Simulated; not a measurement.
# O6Pb2TeMg, a composed functional: a self-consistent calculation at fixed positions

Program: an electronic-structure code (development build), plane waves with its own PAW datasets. The cell is strained, with displaced atoms. It was generated, and needn't be a real material.

## Input

Lengths are in Å, energies in eV and positions fractional. Keys for the starting density, mixing and convergence are left out.

```yaml
crystal:
  lattice:
    - [-0.040353, 3.911324, 3.99843]
    - [3.968451, -0.012365, 3.970441]
    - [3.957383, 3.872267, -0.001296]
  atoms:
    - { symbol: O, position: [0.738835, 0.270635, 0.25708] }
    - { symbol: O, position: [0.266508, 0.72962, 0.258665] }
    - { symbol: O, position: [0.258484, 0.736785, 0.725922] }
    - { symbol: O, position: [0.744845, 0.265072, 0.73201] }
    - { symbol: O, position: [0.254122, 0.268297, 0.746837] }
    - { symbol: O, position: [0.735869, 0.743824, 0.255542] }
    - { symbol: Pb, position: [0.253775, 0.257466, 0.248603] }
    - { symbol: Pb, position: [0.736565, 0.754278, 0.753622] }
    - { symbol: Te, position: [0.493595, 0.502217, 0.498476] }
    - { symbol: Mg, position: [0.006913, 0.992963, 0.009675] }
kpoints:
  mp_grid: { grid: [4, 4, 4], shift: [0.5, 0.0, 0.0] }
magnetization:
  spin_polarized: false
scf:
  occupations: { method: fermi_dirac }
  lower_state_search: "off"
hamiltonian:
  pseudopotentials: { kind: paw }
  xc: { exchange: r2scan, correlation: pbe }
basis:
  ecutwfc: 500
```

## Result

- Free energy: -36171.5484 eV per cell, -3617.1548 eV per atom (its zero depends on the PAW datasets)
- Energy extrapolated to zero smearing: -36171.5484 eV per cell
- Valence electrons: 90
- k-points at the start of the run: 32
- Spin: not polarised

Electrons near each atom are the smooth valence density's integral over a sphere (radii in Å: O 0.95, Pb 1.40, Te 1.40, Mg 1.40). The spheres may overlap, only waves up to 11 Å⁻¹ are summed, and the values aren't ionic charges.

| Atom | Electrons |
|---|---|
| O 1 | 5.83 |
| O 2 | 5.90 |
| O 3 | 5.86 |
| O 4 | 5.82 |
| O 5 | 5.83 |
| O 6 | 5.80 |
| Pb 7 | 11.75 |
| Pb 8 | 11.75 |
| Te 9 | 15.91 |
| Mg 10 | 9.57 |

Long-wave Fourier components of the smooth valence density, as its integral over the cell times exp(-iG·r), in electrons:

| h k l | d, Å | Re | Im |
|---|---|---|---|
| 1 0 0 | 4.608 | -6.86 | -0.83 |
| 0 1 0 | 4.565 | -7.09 | 0.56 |
| 0 0 1 | 4.547 | -5.64 | -0.70 |
| 1 1 1 | 4.546 | -5.84 | -0.95 |
| 1 1 0 | 3.985 | 10.7 | 0.14 |
| 0 1 1 | 3.983 | 10.8 | 0.33 |
| 1 0 1 | 3.898 | 10.6 | 0.24 |
| 1 0 -1 | 2.827 | 20.9 | 0.39 |
| 1 2 1 | 2.807 | 21.0 | -0.06 |
| 1 -1 0 | 2.804 | 20.8 | 1.58 |
| 2 1 1 | 2.796 | 20.5 | 0.65 |
| 0 1 -1 | 2.777 | 20.6 | -0.18 |
| 1 1 2 | 2.768 | 20.6 | -2.02 |
| 1 -1 -1 | 2.412 | 0.84 | -0.47 |

This state isn't known to be the ground state.
